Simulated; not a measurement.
# Ru4Te8, a composed functional: a self-consistent calculation at fixed positions

Program: an electronic-structure code (development build), plane waves with its own PAW datasets. The cell matches entry 5910106 of the Crystallography Open Database, at 1.047 times its volume per atom.

## Input

Lengths are in Å, energies in eV and positions fractional. Keys for the starting density, mixing and convergence are left out.

```yaml
crystal:
  lattice:
    - [6.45888972, 0.0, 0.0]
    - [0.0, 6.45888972, 0.0]
    - [0.0, 0.0, 6.45888972]
  atoms:
    - { symbol: Ru, position: [0.0, 0.0, 0.0] }
    - { symbol: Ru, position: [0.5, 0.0, 0.5] }
    - { symbol: Ru, position: [0.5, 0.5, 0.0] }
    - { symbol: Ru, position: [0.0, 0.5, 0.5] }
    - { symbol: Te, position: [0.384, 0.384, 0.384] }
    - { symbol: Te, position: [0.116, 0.616, 0.884] }
    - { symbol: Te, position: [0.884, 0.116, 0.616] }
    - { symbol: Te, position: [0.616, 0.884, 0.116] }
    - { symbol: Te, position: [0.616, 0.616, 0.616] }
    - { symbol: Te, position: [0.884, 0.384, 0.116] }
    - { symbol: Te, position: [0.116, 0.884, 0.384] }
    - { symbol: Te, position: [0.384, 0.116, 0.884] }
kpoints:
  mp_grid: { grid: [3, 3, 3], shift: [0.5, 0.5, 0.5] }
magnetization:
  spin_polarized: false
scf:
  occupations: { method: fermi_dirac }
  lower_state_search: "off"
hamiltonian:
  pseudopotentials: { kind: paw }
  xc: { exchange: { slater: 0.73, rpbe: 0.27 }, correlation: pbesol }
basis:
  ecutwfc: 420
```

## Result

- Free energy: -77764.9536 eV per cell, -6480.4128 eV per atom (its zero depends on the PAW datasets)
- Energy extrapolated to zero smearing: -77764.9516 eV per cell
- Valence electrons: 192
- k-points at the start of the run: 4
- Spin: not polarised

Electrons near each atom are the smooth valence density's integral over a sphere (radii in Å: Ru 1.40, Te 1.40). The spheres may overlap, only waves up to 11 Å⁻¹ are summed, and the values aren't ionic charges.

| Atom | Electrons |
|---|---|
| Ru 1 | 15.20 |
| Ru 2 | 15.20 |
| Ru 3 | 15.20 |
| Ru 4 | 15.20 |
| Te 5 | 14.22 |
| Te 6 | 14.22 |
| Te 7 | 14.22 |
| Te 8 | 14.22 |
| Te 9 | 14.22 |
| Te 10 | 14.22 |
| Te 11 | 14.22 |
| Te 12 | 14.22 |

Long-wave Fourier components of the smooth valence density, as its integral over the cell times exp(-iG·r), in electrons:

| h k l | d, Å | Re | Im |
|---|---|---|---|
| 1 1 1 | 3.729 | 9.29 | 0.00 |
| 1 1 -1 | 3.729 | 9.29 | 0.00 |
| 1 -1 1 | 3.729 | 9.29 | 0.00 |
| 1 -1 -1 | 3.729 | 9.29 | 0.00 |
| 0 0 2 | 3.229 | 50.2 | 0.00 |
| 0 2 0 | 3.229 | 50.2 | 0.00 |
| 2 0 0 | 3.229 | 50.2 | 0.00 |
| 0 2 1 | 2.889 | 47.7 | 0.00 |
| 0 2 -1 | 2.889 | -47.7 | 0.00 |
| 1 0 2 | 2.889 | 47.7 | 0.00 |
| 1 0 -2 | 2.889 | -47.7 | 0.00 |
| 2 1 0 | 2.889 | 47.7 | 0.00 |
| 2 -1 0 | 2.889 | -47.7 | 0.00 |
| 1 1 2 | 2.637 | -32.7 | 0.00 |

This state isn't known to be the ground state.
